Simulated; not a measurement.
# OCH2, r2SCAN: a self-consistent calculation at fixed positions

Program: an electronic-structure code (development build), plane waves with its own PAW datasets. The system is an isolated atom, molecule or cluster in a periodic box.

## Input

Lengths are in Å, energies in eV and positions fractional. Keys for the starting density, mixing and convergence are left out.

```yaml
crystal:
  lattice:
    - [10.642047, 0.0, 0.0]
    - [0.0, 11.301652, 0.0]
    - [0.0, 0.0, 11.151411]
  atoms:
    - { symbol: O, position: [0.559051573, 0.479515113, 0.579192786] }
    - { symbol: C, position: [0.488190458, 0.498984921, 0.477498779] }
    - { symbol: H, position: [0.440948427, 0.58478689, 0.467478849] }
    - { symbol: H, position: [0.494292129, 0.41521311, 0.420807214] }
kpoints:
  mp_grid: { grid: [1, 1, 1], shift: [0.0, 0.0, 0.0] }
magnetization:
  spin_polarized: false
scf:
  occupations: { method: fermi_dirac }
  lower_state_search: "off"
hamiltonian:
  pseudopotentials: { kind: paw }
  xc: r2scan
basis:
  ecutwfc: 500
```

## Result

- Free energy: -849.5569 eV per cell, -212.3892 eV per atom (its zero depends on the PAW datasets)
- Energy extrapolated to zero smearing: -849.5569 eV per cell
- Valence electrons: 12
- k-points at the start of the run: 1
- Spin: not polarised

Electrons near each atom are the smooth valence density's integral over a sphere (radii in Å: O 0.95, C 1.06, H 0.66). The spheres may overlap, only waves up to 11 Å⁻¹ are summed, and the values aren't ionic charges.

| Atom | Electrons |
|---|---|
| O 1 | 5.65 |
| C 2 | 4.34 |
| H 3 | 0.85 |
| H 4 | 0.81 |

Long-wave Fourier components of the smooth valence density, as its integral over the cell times exp(-iG·r), in electrons:

| h k l | d, Å | Re | Im |
|---|---|---|---|
| 0 1 0 | 11.302 | -11.3 | -0.82 |
| 0 0 1 | 11.151 | -10.7 | 1.84 |
| 1 0 0 | 10.642 | -11.1 | 1.62 |
| 0 1 1 | 7.938 | 10.3 | -1.17 |
| 0 1 -1 | 7.938 | 9.85 | 2.51 |
| 1 1 0 | 7.748 | 10.9 | -0.83 |
| 1 -1 0 | 7.748 | 10.1 | -2.37 |
| 1 0 1 | 7.699 | 8.71 | -2.94 |
| 1 0 -1 | 7.699 | 11.0 | 0.28 |
| 1 1 1 | 6.363 | -8.79 | 2.42 |
| 1 1 -1 | 6.363 | -10.6 | -1.03 |
| 1 -1 1 | 6.363 | -7.64 | 3.45 |
| 1 -1 -1 | 6.363 | -10.3 | 0.44 |
| 0 2 0 | 5.651 | 9.57 | 1.49 |

This state isn't known to be the ground state.
